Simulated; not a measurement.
# S4Sc2Ni2, PBE with spin-orbit coupling: a self-consistent calculation at fixed positions

Program: an electronic-structure code (development build), plane waves with its own PAW datasets. The cell is a known structure type with other elements put in, then strained and with its atoms displaced. It was generated, and needn't be a real material.

## Input

Lengths are in Å, energies in eV and positions fractional. Keys for the starting density, mixing and convergence are left out.

```yaml
crystal:
  lattice:
    - [4.066873, 0.047962, 0.009428]
    - [0.047962, 3.998799, -0.054211]
    - [0.018926, -0.108826, 8.200185]
  atoms:
    - { symbol: S, position: [0.756971, 0.245747, 0.501911] }
    - { symbol: S, position: [0.267477, 0.749317, 0.499105] }
    - { symbol: S, position: [0.255961, 0.249218, 0.148974] }
    - { symbol: S, position: [0.743882, 0.749989, 0.847219] }
    - { symbol: Sc, position: [0.269619, 0.240036, 0.807945] }
    - { symbol: Sc, position: [0.74072, 0.750107, 0.190014] }
    - { symbol: Ni, position: [0.248553, 0.254254, 0.413973], spin: 2, spin_axis: [0.00231, -0.01327, 0.99991] }
    - { symbol: Ni, position: [0.756884, 0.74263, 0.57595], spin: 2, spin_axis: [0.00231, -0.01327, 0.99991] }
kpoints:
  mp_grid: { grid: [5, 5, 3], shift: [0.5, 0.0, 0.5] }
magnetization:
  noncollinear: true
  spin_orbit: true
scf:
  occupations: { method: fermi_dirac }
hamiltonian:
  pseudopotentials: { kind: paw_fr }
  xc: pbe
basis:
  ecutwfc: 420
```

## Result

- Free energy: -19565.8500 eV per cell, -2445.7313 eV per atom (its zero depends on the PAW datasets)
- Energy extrapolated to zero smearing: -19565.7772 eV per cell
- Valence electrons: 82
- k-points at the start of the run: 75
- Spin: spinor wavefunctions, with every site's spin moment under 0.01 μB

Electrons near each atom are the smooth valence density's integral over a sphere (radii in Å: S 1.32, Sc 1.40, Ni 1.38). The spheres may overlap, only waves up to 11 Å⁻¹ are summed, and the values aren't ionic charges.

| Atom | Electrons |
|---|---|
| S 1 | 5.97 |
| S 2 | 5.97 |
| S 3 | 5.44 |
| S 4 | 5.41 |
| Sc 5 | 9.24 |
| Sc 6 | 9.25 |
| Ni 7 | 18.72 |
| Ni 8 | 18.81 |

Long-wave Fourier components of the smooth valence density, as its integral over the cell times exp(-iG·r), in electrons:

| h k l | d, Å | Re | Im |
|---|---|---|---|
| 0 0 1 | 8.198 | -27.3 | -0.80 |
| 0 0 2 | 4.099 | 9.98 | 0.78 |
| 1 0 0 | 4.066 | -1.19 | 0.06 |
| 0 1 0 | 3.997 | -0.50 | 0.01 |
| 1 0 1 | 3.650 | -7.82 | -0.65 |
| 1 0 -1 | 3.635 | 5.61 | -0.20 |
| 0 1 -1 | 3.631 | 7.58 | -0.72 |
| 0 1 1 | 3.555 | -5.45 | -0.12 |
| 0 1 -2 | 2.901 | -26.9 | 0.99 |
| 1 0 2 | 2.894 | 27.4 | 0.78 |
| 1 1 0 | 2.885 | -38.8 | -0.12 |
| 1 0 -2 | 2.879 | -25.1 | 2.04 |
| 0 1 2 | 2.824 | 25.1 | 1.83 |
| 1 -1 0 | 2.817 | 38.0 | -1.02 |

This state isn't known to be the ground state.
